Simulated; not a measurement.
# C4O4, PBE: a self-consistent calculation at fixed positions

Program: an electronic-structure code (development build), plane waves with its own PAW datasets. The cell is strained, with displaced atoms. It was generated, and needn't be a real material.

## Input

Lengths are in Å, energies in eV and positions fractional. Keys for the starting density, mixing and convergence are left out.

```yaml
crystal:
  lattice:
    - [5.27682714, 0.03288615, -0.05618707]
    - [0.03288615, 5.6242431, 0.05674029]
    - [-0.05618707, 0.05674029, 5.62222266]
  atoms:
    - { symbol: C, position: [0.95986907, 0.96530173, 0.96770313] }
    - { symbol: C, position: [0.54659102, 0.04035937, 0.44939477] }
    - { symbol: C, position: [0.46466708, 0.53357758, 0.03757465] }
    - { symbol: C, position: [0.05045011, 0.44268291, 0.53249328] }
    - { symbol: O, position: [0.0701538, 0.04867664, 0.07029463] }
    - { symbol: O, position: [0.42959867, 0.92135877, 0.57682278] }
    - { symbol: O, position: [0.5541888, 0.4567329, 0.91774978] }
    - { symbol: O, position: [0.92962822, 0.56479076, 0.44396365] }
kpoints:
  mp_grid: { grid: [4, 3, 3], shift: [0.5, 0.5, 0.0] }
magnetization:
  spin_polarized: false
scf:
  occupations: { method: fermi_dirac, width: 0.0201 }
  lower_state_search: "off"
hamiltonian:
  pseudopotentials: { kind: paw }
  xc: pbe
basis:
  ecutwfc: 420
```

## Result

- Free energy: -3258.9447 eV per cell, -407.3681 eV per atom (its zero depends on the PAW datasets)
- Energy extrapolated to zero smearing: -3258.9447 eV per cell
- Valence electrons: 40
- k-points at the start of the run: 18
- Spin: not polarised

Electrons near each atom are the smooth valence density's integral over a sphere (radii in Å: C 1.06, O 0.95). The spheres may overlap, only waves up to 11 Å⁻¹ are summed, and the values aren't ionic charges.

| Atom | Electrons |
|---|---|
| C 1 | 5.90 |
| C 2 | 4.56 |
| C 3 | 5.94 |
| C 4 | 5.27 |
| O 5 | 6.41 |
| O 6 | 5.93 |
| O 7 | 6.42 |
| O 8 | 6.18 |

Long-wave Fourier components of the smooth valence density, as its integral over the cell times exp(-iG·r), in electrons:

| h k l | d, Å | Re | Im |
|---|---|---|---|
| 0 1 0 | 5.623 | -0.17 | 1.09 |
| 0 0 1 | 5.620 | -0.17 | 0.55 |
| 1 0 0 | 5.276 | -0.27 | -0.50 |
| 0 1 1 | 4.016 | 0.20 | -4.34 |
| 0 1 -1 | 3.935 | 0.98 | -2.59 |
| 1 0 -1 | 3.887 | -0.44 | 4.71 |
| 1 1 0 | 3.871 | 0.91 | -5.04 |
| 1 -1 0 | 3.824 | 1.32 | -3.63 |
| 1 0 1 | 3.807 | -0.27 | -5.41 |
| 1 -1 -1 | 3.205 | 22.6 | 0.42 |
| 1 1 -1 | 3.190 | 21.3 | -0.57 |
| 1 1 1 | 3.186 | 22.6 | 1.42 |
| 1 -1 1 | 3.120 | 21.6 | -0.96 |
| 0 2 0 | 2.812 | 19.0 | 0.59 |

This state isn't known to be the ground state.
